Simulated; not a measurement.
# TiSe2, a composed functional: a self-consistent calculation at fixed positions

Program: an electronic-structure code (development build), plane waves with its own PAW datasets. The cell matches entry 1010276 of the Crystallography Open Database, at 1.008 times its volume per atom.

## Input

Lengths are in Å, energies in eV and positions fractional. Keys for the starting density, mixing and convergence are left out.

```yaml
crystal:
  lattice:
    - [3.542286, 0.0, 0.0]
    - [-1.771143, 3.067712, 0.0]
    - [0.0, 0.0, 6.010757]
  atoms:
    - { symbol: Ti, position: [0.0, 0.0, 0.0], spin: 1.0 }
    - { symbol: Se, position: [0.3333, 0.6667, 0.25] }
    - { symbol: Se, position: [0.6667, 0.3333, 0.75] }
kpoints:
  mp_grid: { grid: [4, 4, 2], shift: [0, 0, 0] }
magnetization:
  spin_polarized: true
scf:
  occupations: { method: fermi_dirac }
hamiltonian:
  pseudopotentials: { kind: paw }
  xc:
    exchange: hjs_pbesol
    correlation: pbesol
    exx: { coeff: 0.296, omega: 0.183 }
basis:
  ecutwfc: 420
```

## Result

The hybrid ran on the mesh above. Its free energy and density were then corrected to a 6×6×3 mesh, by adding the change that a PBEsol run showed between the two meshes.

- Free energy: -13367.8075 eV per cell, -4455.9358 eV per atom (its zero depends on the PAW datasets)
- Valence electrons: 44
- k-points at the start of the run: 14
- Spin: collinear, with every site's spin moment under 0.01 μB

Electrons near each atom are the smooth valence density's integral over a sphere (radii in Å: Ti 1.40, Se 1.40). The spheres may overlap, only waves up to 11 Å⁻¹ are summed, and the values aren't ionic charges.

| Atom | Electrons |
|---|---|
| Ti 1 | 10.94 |
| Se 2 | 15.14 |
| Se 3 | 15.14 |

Long-wave Fourier components of the smooth valence density, as its integral over the cell times exp(-iG·r), in electrons:

| h k l | d, Å | Re | Im |
|---|---|---|---|
| 0 0 1 | 6.011 | 10.2 | 0.00 |
| 0 1 0 | 3.068 | -3.79 | 0.00 |
| 1 0 0 | 3.068 | -3.79 | 0.00 |
| 1 -1 0 | 3.068 | -3.80 | 0.00 |
| 0 0 2 | 3.005 | -14.6 | 0.00 |
| 0 1 1 | 2.732 | 24.2 | 0.00 |
| 0 1 -1 | 2.732 | -11.2 | 0.00 |
| 1 0 1 | 2.732 | -11.2 | 0.00 |
| 1 0 -1 | 2.732 | 24.2 | 0.00 |
| 1 -1 1 | 2.732 | 24.2 | 0.00 |
| 1 -1 -1 | 2.732 | -11.1 | 0.00 |
| 0 1 2 | 2.147 | 13.6 | 0.00 |
| 0 1 -2 | 2.147 | 13.4 | 0.00 |
| 1 0 2 | 2.147 | 13.4 | 0.00 |

This state isn't known to be the ground state.
